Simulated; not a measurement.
# CsHgRb3, a composed functional: a self-consistent calculation at fixed positions

Program: an electronic-structure code (development build), plane waves with its own PAW datasets. The cell is a known structure type with other elements put in, at an estimated volume. It was generated, and needn't be a real material.

## Input

Lengths are in Å, energies in eV and positions fractional. Keys for the starting density, mixing and convergence are left out.

```yaml
crystal:
  lattice:
    - [5.741459, 0.0, 0.0]
    - [0.0, 5.741459, 0.0]
    - [0.0, 0.0, 5.741459]
  atoms:
    - { symbol: Cs, position: [0.0, 0.0, 0.0] }
    - { symbol: Hg, position: [0.5, 0.5, 0.5] }
    - { symbol: Rb, position: [0.0, 0.5, 0.5] }
    - { symbol: Rb, position: [0.5, 0.0, 0.5] }
    - { symbol: Rb, position: [0.5, 0.5, 0.0] }
kpoints:
  mp_grid: { grid: [2, 2, 2], shift: [0, 0, 0] }
magnetization:
  spin_polarized: false
scf:
  occupations: { method: fermi_dirac }
hamiltonian:
  pseudopotentials: { kind: paw }
  xc: { exchange: pbe, correlation: pbe, exx: { coeff: 0.33 } }
basis:
  ecutwfc: 420
```

## Result

The hybrid ran on the mesh above. Its free energy and density were then corrected to a 3×3×3 mesh, by adding the change that a PBE run showed between the two meshes.

- Free energy: -29296.4004 eV per cell, -5859.2801 eV per atom (its zero depends on the PAW datasets)
- Valence electrons: 56
- k-points at the start of the run: 4
- Spin: not polarised

Electrons near each atom are the smooth valence density's integral over a sphere (radii in Å: Cs 1.40, Hg 1.40, Rb 1.40). The spheres may overlap, only waves up to 11 Å⁻¹ are summed, and the values aren't ionic charges.

| Atom | Electrons |
|---|---|
| Cs 1 | 6.69 |
| Hg 2 | 18.86 |
| Rb 3 | 7.58 |
| Rb 4 | 7.58 |
| Rb 5 | 7.58 |

Long-wave Fourier components of the smooth valence density, as its integral over the cell times exp(-iG·r), in electrons:

| h k l | d, Å | Re | Im |
|---|---|---|---|
| 0 0 1 | 5.742 | -18.2 | 0.00 |
| 0 1 0 | 5.742 | -18.2 | 0.00 |
| 1 0 0 | 5.742 | -18.2 | 0.00 |
| 0 1 1 | 4.060 | 14.4 | 0.00 |
| 0 1 -1 | 4.060 | 14.4 | 0.00 |
| 1 0 1 | 4.060 | 14.4 | 0.00 |
| 1 0 -1 | 4.060 | 14.4 | 0.00 |
| 1 1 0 | 4.060 | 14.4 | 0.00 |
| 1 -1 0 | 4.060 | 14.4 | 0.00 |
| 1 1 1 | 3.315 | 3.94 | 0.00 |
| 1 1 -1 | 3.315 | 3.94 | 0.00 |
| 1 -1 1 | 3.315 | 3.94 | 0.00 |
| 1 -1 -1 | 3.315 | 3.94 | 0.00 |
| 0 0 2 | 2.871 | 26.4 | 0.00 |

This state isn't known to be the ground state.
